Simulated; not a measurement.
# Au3Ga3Mg3, r2SCAN: a self-consistent calculation at fixed positions

Program: an electronic-structure code (development build), plane waves with its own PAW datasets. The cell is strained, with displaced atoms. It was generated, and needn't be a real material.

## Input

Lengths are in Å, energies in eV and positions fractional. Keys for the starting density, mixing and convergence are left out.

```yaml
crystal:
  lattice:
    - [7.366716, 0.030799, 0.001354]
    - [-3.656686, 6.526152, -0.021264]
    - [0.00062, -0.010885, 3.4247]
  atoms:
    - { symbol: Au, position: [0.012446, 0.005453, 0.966068] }
    - { symbol: Au, position: [0.340357, 0.687236, 0.521858] }
    - { symbol: Au, position: [0.659493, 0.309745, 0.511146] }
    - { symbol: Ga, position: [0.278204, 0.014884, 0.504125] }
    - { symbol: Ga, position: [0.720892, 0.723616, 0.474319] }
    - { symbol: Ga, position: [0.00516, 0.286665, 0.494389] }
    - { symbol: Mg, position: [0.626371, 0.993227, 0.994281] }
    - { symbol: Mg, position: [0.381966, 0.386766, 0.015206] }
    - { symbol: Mg, position: [0.97233, 0.616446, 0.002678] }
kpoints:
  mp_grid: { grid: [3, 3, 5], shift: [0.5, 0.5, 0.5] }
magnetization:
  spin_polarized: false
scf:
  occupations: { method: fermi_dirac }
  lower_state_search: "off"
hamiltonian:
  pseudopotentials: { kind: paw }
  xc: r2scan
basis:
  ecutwfc: 500
```

## Result

- Free energy: -56644.3345 eV per cell, -6293.8149 eV per atom (its zero depends on the PAW datasets)
- Energy extrapolated to zero smearing: -56644.3006 eV per cell
- Valence electrons: 126
- k-points at the start of the run: 23
- Spin: not polarised

Electrons near each atom are the smooth valence density's integral over a sphere (radii in Å: Au 1.40, Ga 1.40, Mg 1.40). The spheres may overlap, only waves up to 11 Å⁻¹ are summed, and the values aren't ionic charges.

| Atom | Electrons |
|---|---|
| Au 1 | 18.06 |
| Au 2 | 17.93 |
| Au 3 | 17.97 |
| Ga 4 | 12.13 |
| Ga 5 | 12.00 |
| Ga 6 | 11.99 |
| Mg 7 | 8.98 |
| Mg 8 | 8.88 |
| Mg 9 | 8.89 |

Long-wave Fourier components of the smooth valence density, as its integral over the cell times exp(-iG·r), in electrons:

| h k l | d, Å | Re | Im |
|---|---|---|---|
| 0 1 0 | 6.541 | 6.82 | -1.13 |
| 1 0 0 | 6.442 | 2.11 | 0.17 |
| 1 -1 0 | 6.396 | 3.18 | -0.67 |
| 1 1 0 | 3.766 | 14.8 | -7.17 |
| 1 -2 0 | 3.739 | 18.6 | -6.36 |
| 2 -1 0 | 3.683 | 18.0 | 0.56 |
| 0 0 1 | 3.425 | -19.8 | 3.25 |
| 0 2 0 | 3.271 | -4.61 | -1.25 |
| 2 0 0 | 3.221 | 0.86 | -0.21 |
| 2 -2 0 | 3.198 | 0.36 | -2.45 |
| 0 1 -1 | 3.042 | 11.3 | -1.97 |
| 1 0 -1 | 3.027 | 13.2 | -0.33 |
| 0 1 1 | 3.026 | 11.5 | 4.04 |
| 1 -1 1 | 3.023 | 16.4 | -1.80 |

This state isn't known to be the ground state.
